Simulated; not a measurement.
# Li9Al4, r2SCAN: a self-consistent calculation at fixed positions

Program: an electronic-structure code (development build), plane waves with its own PAW datasets. The cell is a crystal's, with a point defect. It was generated, and needn't be a real material.

## Input

Lengths are in Å, energies in eV and positions fractional. Keys for the starting density, mixing and convergence are left out.

```yaml
crystal:
  lattice:
    - [-0.077551, 4.485213, -0.040555]
    - [-7.844872, -2.152541, 5.097781]
    - [1.702112, -0.075035, 5.17536]
  atoms:
    - { symbol: Li, position: [0.752189, 0.538117, 0.84635] }
    - { symbol: Li, position: [0.232868, 0.468328, 0.160899] }
    - { symbol: Li, position: [0.855735, 0.692067, 0.219891] }
    - { symbol: Al, position: [0.155375, 0.300465, 0.790588] }
    - { symbol: Li, position: [0.912554, 0.831977, 0.637313] }
    - { symbol: Li, position: [0.079943, 0.174563, 0.351863] }
    - { symbol: Li, position: [0.53551, 0.085821, 0.665379] }
    - { symbol: Al, position: [0.466515, 0.924276, 0.327395] }
    - { symbol: Al, position: [0.629565, 0.231343, 0.06545] }
    - { symbol: Al, position: [0.384841, 0.775704, 0.941551] }
    - { symbol: Li, position: [0.708655, 0.378665, 0.485563] }
    - { symbol: Li, position: [0.302687, 0.618027, 0.524982] }
    - { symbol: Li, position: [0.994819, 0.998975, 0.996569] }
kpoints:
  mp_grid: { grid: [4, 2, 4], shift: [0.5, 0.0, 0.0] }
magnetization:
  spin_polarized: false
scf:
  occupations: { method: gaussian, width: 0.0213 }
  lower_state_search: "off"
hamiltonian:
  pseudopotentials: { kind: paw }
  xc: r2scan
basis:
  ecutwfc: 500
```

## Result

- Free energy: -4009.2298 eV per cell, -308.4023 eV per atom (its zero depends on the PAW datasets)
- Energy extrapolated to zero smearing: -4009.2283 eV per cell
- Valence electrons: 39
- k-points at the start of the run: 16
- Spin: not polarised

Electrons near each atom are the smooth valence density's integral over a sphere (radii in Å: Li 1.40, Al 1.40). The spheres may overlap, only waves up to 11 Å⁻¹ are summed, and the values aren't ionic charges.

| Atom | Electrons |
|---|---|
| Li 1 | 2.60 |
| Li 2 | 2.63 |
| Li 3 | 2.70 |
| Al 4 | 1.97 |
| Li 5 | 2.74 |
| Li 6 | 2.71 |
| Li 7 | 2.67 |
| Al 8 | 1.86 |
| Al 9 | 1.98 |
| Al 10 | 1.88 |
| Li 11 | 2.68 |
| Li 12 | 2.64 |
| Li 13 | 2.67 |

Long-wave Fourier components of the smooth valence density, as its integral over the cell times exp(-iG·r), in electrons:

| h k l | d, Å | Re | Im |
|---|---|---|---|
| 0 1 0 | 9.073 | -0.49 | -0.04 |
| 0 0 1 | 5.270 | -0.54 | -0.15 |
| 0 1 1 | 5.157 | -0.02 | 1.10 |
| 0 2 0 | 4.536 | 0.28 | -1.29 |
| 1 0 0 | 4.380 | 1.78 | 1.14 |
| 1 -1 0 | 4.325 | 1.22 | -0.74 |
| 0 1 -1 | 4.128 | 0.76 | -0.59 |
| 0 2 1 | 3.969 | 1.34 | 1.34 |
| 1 1 0 | 3.649 | 0.36 | 1.07 |
| 1 -2 0 | 3.556 | 0.17 | -1.38 |
| 1 -1 -1 | 3.506 | -0.07 | 1.17 |
| 1 0 1 | 3.416 | -0.55 | -2.05 |
| 1 0 -1 | 3.323 | 4.09 | 2.09 |
| 1 -2 -1 | 3.220 | -2.21 | 0.21 |

This state isn't known to be the ground state.
